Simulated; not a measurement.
# Mg2Se2, r2SCAN: a self-consistent calculation at fixed positions

Program: an electronic-structure code (development build), plane waves with its own PAW datasets. The cell is a known structure type with other elements put in, then strained and with its atoms displaced. It was generated, and needn't be a real material.

## Input

Lengths are in Å, energies in eV and positions fractional. Keys for the starting density, mixing and convergence are left out.

```yaml
crystal:
  lattice:
    - [4.253196, 0.024947, -0.001698]
    - [-2.104993, 3.654049, 0.008125]
    - [-0.002766, 0.013685, 6.831875]
  atoms:
    - { symbol: Mg, position: [0.390123, 0.701844, 0.979662] }
    - { symbol: Mg, position: [0.689268, 0.308052, 0.498639] }
    - { symbol: Se, position: [0.289017, 0.589222, 0.356691] }
    - { symbol: Se, position: [0.698872, 0.351764, 0.875476] }
kpoints:
  mp_grid: { grid: [5, 5, 3], shift: [0.5, 0.5, 0.0] }
magnetization:
  spin_polarized: false
scf:
  occupations: { method: cold, width: 0.1477 }
  lower_state_search: "off"
hamiltonian:
  pseudopotentials: { kind: paw }
  xc: r2scan
basis:
  ecutwfc: 500
```

## Result

- Free energy: -14814.6962 eV per cell, -3703.6740 eV per atom (its zero depends on the PAW datasets)
- Energy extrapolated to zero smearing: -14814.6962 eV per cell
- Valence electrons: 52
- k-points at the start of the run: 38
- Spin: not polarised

Electrons near each atom are the smooth valence density's integral over a sphere (radii in Å: Mg 1.40, Se 1.40). The spheres may overlap, only waves up to 11 Å⁻¹ are summed, and the values aren't ionic charges.

| Atom | Electrons |
|---|---|
| Mg 1 | 8.99 |
| Mg 2 | 8.93 |
| Se 3 | 15.17 |
| Se 4 | 15.23 |

Long-wave Fourier components of the smooth valence density, as its integral over the cell times exp(-iG·r), in electrons:

| h k l | d, Å | Re | Im |
|---|---|---|---|
| 0 0 1 | 6.832 | 1.21 | -0.13 |
| 1 0 0 | 3.698 | -15.6 | 1.93 |
| 0 1 0 | 3.666 | -22.8 | -3.21 |
| 1 -1 0 | 3.660 | -19.4 | 3.48 |
| 0 0 2 | 3.416 | 12.0 | 25.5 |
| 1 0 1 | 3.254 | -19.6 | 2.28 |
| 1 0 -1 | 3.250 | 12.1 | 4.46 |
| 0 1 1 | 3.236 | 12.0 | 5.84 |
| 1 -1 -1 | 3.230 | -14.2 | 0.30 |
| 0 1 -1 | 3.225 | -8.71 | 0.79 |
| 1 -1 1 | 3.223 | 14.4 | -4.01 |
| 1 0 2 | 2.511 | -5.94 | -2.40 |
| 1 0 -2 | 2.508 | -7.68 | 10.7 |
| 0 1 2 | 2.504 | -1.18 | -15.3 |

This state isn't known to be the ground state.
